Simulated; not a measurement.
# Br6B2H2, a composed functional: a self-consistent calculation at fixed positions

Program: an electronic-structure code (development build), plane waves with its own PAW datasets. The cell is a known structure type with other elements put in, at an estimated volume. It was generated, and needn't be a real material.

## Input

Lengths are in Å, energies in eV and positions fractional. Keys for the starting density, mixing and convergence are left out.

```yaml
crystal:
  lattice:
    - [6.278274, 0.0, 0.0]
    - [-3.139137, 5.437149, 0.0]
    - [0.0, 0.0, 7.112904]
  atoms:
    - { symbol: Br, position: [0.69166, 0.63432, 0.0] }
    - { symbol: Br, position: [0.05734, 0.69166, 0.5] }
    - { symbol: Br, position: [0.36568, 0.05734, 0.0] }
    - { symbol: Br, position: [0.30834, 0.36568, 0.5] }
    - { symbol: Br, position: [0.94266, 0.30834, 0.0] }
    - { symbol: Br, position: [0.63432, 0.94266, 0.5] }
    - { symbol: B, position: [0.6667, 0.3333, 0.08] }
    - { symbol: B, position: [0.3334, 0.6667, 0.58] }
    - { symbol: H, position: [0.6667, 0.3333, 0.231] }
    - { symbol: H, position: [0.3334, 0.6667, 0.731] }
kpoints:
  mp_grid: { grid: [4, 4, 3], shift: [0.0, 0.0, 0.0] }
magnetization:
  spin_polarized: false
scf:
  occupations: { method: cold, width: 0.2692 }
  lower_state_search: "off"
hamiltonian:
  pseudopotentials: { kind: paw }
  xc: { exchange: slater, correlation: lyp }
basis:
  ecutwfc: 420
```

## Result

- Free energy: -16244.8637 eV per cell, -1624.4864 eV per atom (its zero depends on the PAW datasets)
- Energy extrapolated to zero smearing: -16244.8503 eV per cell
- Valence electrons: 50
- k-points at the start of the run: 26
- Spin: not polarised

Electrons near each atom are the smooth valence density's integral over a sphere (radii in Å: Br 1.40, B 1.15, H 0.66). The spheres may overlap, only waves up to 11 Å⁻¹ are summed, and the values aren't ionic charges.

| Atom | Electrons |
|---|---|
| Br 1 | 6.11 |
| Br 2 | 6.11 |
| Br 3 | 6.11 |
| Br 4 | 6.11 |
| Br 5 | 6.11 |
| Br 6 | 6.11 |
| B 7 | 3.69 |
| B 8 | 3.69 |
| H 9 | 0.84 |
| H 10 | 0.84 |

Long-wave Fourier components of the smooth valence density, as its integral over the cell times exp(-iG·r), in electrons:

| h k l | d, Å | Re | Im |
|---|---|---|---|
| 0 1 0 | 5.437 | -4.09 | 0.00 |
| 1 0 0 | 5.437 | -4.09 | 0.00 |
| 1 -1 0 | 5.437 | -4.09 | 0.00 |
| 0 1 1 | 4.320 | -3.02 | -7.99 |
| 0 1 -1 | 4.320 | 3.02 | -7.99 |
| 1 0 1 | 4.320 | 3.03 | 7.99 |
| 1 0 -1 | 4.320 | -3.02 | 7.99 |
| 1 -1 1 | 4.320 | -3.03 | -7.99 |
| 1 -1 -1 | 4.320 | 3.02 | -7.99 |
| 0 0 2 | 3.557 | 21.9 | -3.36 |
| 1 1 0 | 3.139 | -3.91 | 0.00 |
| 1 -2 0 | 3.139 | -3.91 | 0.00 |
| 2 -1 0 | 3.139 | -3.91 | 0.00 |
| 0 1 2 | 2.976 | -0.55 | 1.24 |

This state isn't known to be the ground state.
